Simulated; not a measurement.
# S2GdRb, PBE: a self-consistent calculation at fixed positions

Program: an electronic-structure code (development build), plane waves with its own PAW datasets. The cell is a known structure type with other elements put in, then strained and with its atoms displaced. It was generated, and needn't be a real material.

## Input

Lengths are in Å, energies in eV and positions fractional. Keys for the starting density, mixing and convergence are left out.

```yaml
crystal:
  lattice:
    - [4.152991, 0.027081, -0.001541]
    - [-2.053043, 3.650668, -0.139327]
    - [-2.071544, 0.907107, 7.293951]
  atoms:
    - { symbol: S, position: [0.281524, 0.72873, 0.740154] }
    - { symbol: S, position: [0.701883, 0.300068, 0.234141] }
    - { symbol: Gd, position: [0.416547, 0.419822, 0.455422] }
    - { symbol: Rb, position: [0.929424, 0.960057, 0.964518] }
kpoints:
  mp_grid: { grid: [5, 5, 3], shift: [0.0, 0.5, 0.0] }
magnetization:
  spin_polarized: false
scf:
  occupations: { method: fermi_dirac }
  lower_state_search: "off"
hamiltonian:
  pseudopotentials: { kind: paw }
  xc: pbe
basis:
  ecutwfc: 420
```

## Result

- Free energy: -14401.5949 eV per cell, -3600.3987 eV per atom (its zero depends on the PAW datasets)
- Energy extrapolated to zero smearing: -14401.1492 eV per cell
- Valence electrons: 39
- k-points at the start of the run: 38
- Spin: not polarised

Electrons near each atom are the smooth valence density's integral over a sphere (radii in Å: S 1.32, Gd 1.40, Rb 1.40). The spheres may overlap, only waves up to 11 Å⁻¹ are summed, and the values aren't ionic charges.

| Atom | Electrons |
|---|---|
| S 1 | 5.26 |
| S 2 | 5.36 |
| Gd 3 | 15.71 |
| Rb 4 | 7.60 |

Long-wave Fourier components of the smooth valence density, as its integral over the cell times exp(-iG·r), in electrons:

| h k l | d, Å | Re | Im |
|---|---|---|---|
| 0 0 1 | 7.323 | -7.66 | -2.66 |
| 0 0 2 | 3.662 | 7.88 | 7.53 |
| 0 1 0 | 3.653 | -7.17 | -4.46 |
| 1 0 0 | 3.560 | -7.42 | -3.88 |
| 1 -1 -1 | 3.522 | -3.30 | 3.06 |
| 1 0 -1 | 3.489 | 9.71 | 4.11 |
| 1 -1 0 | 3.453 | 10.6 | 0.30 |
| 0 1 1 | 3.389 | 6.15 | 10.4 |
| 0 1 -1 | 3.160 | 20.8 | 1.57 |
| 1 0 1 | 2.976 | 15.6 | 10.7 |
| 1 -1 -2 | 2.954 | 17.5 | -6.37 |
| 1 0 -2 | 2.854 | -5.05 | 0.20 |
| 1 -1 1 | 2.835 | -8.18 | -1.88 |
| 0 1 2 | 2.707 | -0.98 | -6.06 |

This state isn't known to be the ground state.
